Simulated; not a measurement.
# Y3Ga3Mg3, PBE: a self-consistent calculation at fixed positions

Program: an electronic-structure code (development build), plane waves with its own PAW datasets. The cell is strained, with displaced atoms. It was generated, and needn't be a real material.

## Input

Lengths are in Å, energies in eV and positions fractional. Keys for the starting density, mixing and convergence are left out.

```yaml
crystal:
  lattice:
    - [3.655314, 6.368785, 0.048733]
    - [-3.653181, 6.367553, -0.039057]
    - [0.053388, 0.003397, 4.412604]
  atoms:
    - { symbol: "Y", position: [0.584107, 0.41992, 0.506636] }
    - { symbol: "Y", position: [0.423938, 0.03241, 0.507388] }
    - { symbol: "Y", position: [0.007458, 0.562237, 0.439764] }
    - { symbol: Ga, position: [0.317716, 0.347477, 0.075368] }
    - { symbol: Ga, position: [0.671409, 0.664145, 0.973743] }
    - { symbol: Ga, position: [0.993104, 0.982584, 0.5467] }
    - { symbol: Mg, position: [0.229313, 0.765356, 0.975717] }
    - { symbol: Mg, position: [0.729616, 0.001995, 0.022169] }
    - { symbol: Mg, position: [0.001559, 0.270285, 0.023714] }
kpoints:
  mp_grid: { grid: [3, 3, 4], shift: [0.0, 0.5, 0.5] }
magnetization:
  spin_polarized: false
scf:
  occupations: { method: fermi_dirac }
  lower_state_search: "off"
hamiltonian:
  pseudopotentials: { kind: paw }
  xc: pbe
basis:
  ecutwfc: 420
```

## Result

- Free energy: -28669.7042 eV per cell, -3185.5227 eV per atom (its zero depends on the PAW datasets)
- Energy extrapolated to zero smearing: -28669.6668 eV per cell
- Valence electrons: 102
- k-points at the start of the run: 18
- Spin: not polarised

Electrons near each atom are the smooth valence density's integral over a sphere (radii in Å: Y 1.40, Ga 1.40, Mg 1.40). The spheres may overlap, only waves up to 11 Å⁻¹ are summed, and the values aren't ionic charges.

| Atom | Electrons |
|---|---|
| Y 1 | 8.81 |
| Y 2 | 8.85 |
| Y 3 | 8.97 |
| Ga 4 | 12.30 |
| Ga 5 | 12.10 |
| Ga 6 | 12.02 |
| Mg 7 | 8.99 |
| Mg 8 | 9.04 |
| Mg 9 | 9.07 |

Long-wave Fourier components of the smooth valence density, as its integral over the cell times exp(-iG·r), in electrons:

| h k l | d, Å | Re | Im |
|---|---|---|---|
| 1 1 0 | 6.368 | -1.54 | 3.33 |
| 1 0 0 | 6.339 | 3.59 | 0.06 |
| 0 1 0 | 6.337 | 0.17 | -1.03 |
| 0 0 1 | 4.412 | 12.7 | -3.31 |
| 2 1 0 | 3.671 | 16.4 | -3.80 |
| 1 2 0 | 3.670 | 14.5 | 11.2 |
| 1 0 1 | 3.658 | -8.91 | 0.40 |
| 0 1 -1 | 3.655 | -0.78 | -3.99 |
| 1 -1 0 | 3.653 | 12.9 | 2.68 |
| 1 1 1 | 3.629 | -2.39 | 5.36 |
| 1 1 -1 | 3.624 | -14.3 | -10.6 |
| 0 1 1 | 3.587 | -14.3 | 8.22 |
| 1 0 -1 | 3.585 | -1.50 | -0.23 |
| 2 2 0 | 3.184 | 6.92 | 1.99 |

This state isn't known to be the ground state.
